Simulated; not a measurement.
# CuRbNa2O2, PBE with spin-orbit coupling: a self-consistent calculation at fixed positions

Program: an electronic-structure code (development build), plane waves with its own PAW datasets. The cell is a known structure type with other elements put in, then strained and with its atoms displaced. It was generated, and needn't be a real material.

## Input

Lengths are in Å, energies in eV and positions fractional. Keys for the starting density, mixing and convergence are left out.

```yaml
crystal:
  lattice:
    - [-0.010082, 4.470039, 0.013362]
    - [4.538271, -0.010082, 0.00779]
    - [2.25429, 2.213162, -5.606322]
  atoms:
    - { symbol: Cu, position: [0.991718, 0.989103, 0.007316], spin: 1, spin_axis: [0.35031, 0.34392, -0.87121] }
    - { symbol: Rb, position: [0.573576, 0.584462, 0.835346] }
    - { symbol: Na, position: [0.278295, 0.757197, 0.464017] }
    - { symbol: Na, position: [0.778784, 0.272347, 0.468718] }
    - { symbol: O, position: [0.836616, 0.831399, 0.323093] }
    - { symbol: O, position: [0.159035, 0.175477, 0.682305] }
kpoints:
  mp_grid: { grid: [4, 4, 3], shift: [0.0, 0.5, 0.0] }
magnetization:
  noncollinear: true
  spin_orbit: true
scf:
  occupations: { method: gaussian, width: 0.0653 }
hamiltonian:
  pseudopotentials: { kind: paw_fr }
  xc: pbe
basis:
  ecutwfc: 420
```

## Result

- Free energy: -14002.5828 eV per cell, -2333.7638 eV per atom (its zero depends on the PAW datasets)
- Energy extrapolated to zero smearing: -14002.5828 eV per cell
- Valence electrons: 58
- k-points at the start of the run: 48
- Spin: spinor wavefunctions, with every site's spin moment under 0.01 μB

Electrons near each atom are the smooth valence density's integral over a sphere (radii in Å: Cu 1.40, Rb 1.40, Na 1.40, O 0.95). The spheres may overlap, only waves up to 11 Å⁻¹ are summed, and the values aren't ionic charges.

| Atom | Electrons |
|---|---|
| Cu 1 | 19.24 |
| Rb 2 | 7.47 |
| Na 3 | 8.35 |
| Na 4 | 8.33 |
| O 5 | 5.64 |
| O 6 | 5.58 |

Long-wave Fourier components of the smooth valence density, as the integral over the cell of the density times exp(-iG·r), in electrons:

| h k l | d, Å | Re | Im |
|---|---|---|---|
| 0 0 1 | 5.617 | 0.34 | 1.88 |
| 0 1 0 | 4.213 | 15.7 | 4.03 |
| 0 1 1 | 4.203 | 18.7 | -2.58 |
| 1 0 0 | 4.162 | 16.9 | 3.51 |
| 1 0 1 | 4.145 | 17.1 | -3.05 |
| 1 -1 0 | 3.192 | 15.2 | 1.57 |
| 1 1 1 | 3.178 | 15.1 | 1.89 |
| 0 1 -1 | 2.893 | 5.67 | 5.55 |
| 0 1 2 | 2.883 | 4.45 | -4.13 |
| 1 0 -1 | 2.879 | 5.22 | 5.01 |
| 1 0 2 | 2.862 | 5.96 | -4.21 |
| 0 0 2 | 2.808 | 18.7 | 7.60 |
| 1 -1 -1 | 2.777 | 25.2 | -6.64 |
| 1 1 0 | 2.774 | 24.0 | -4.90 |

This state isn't known to be the ground state.
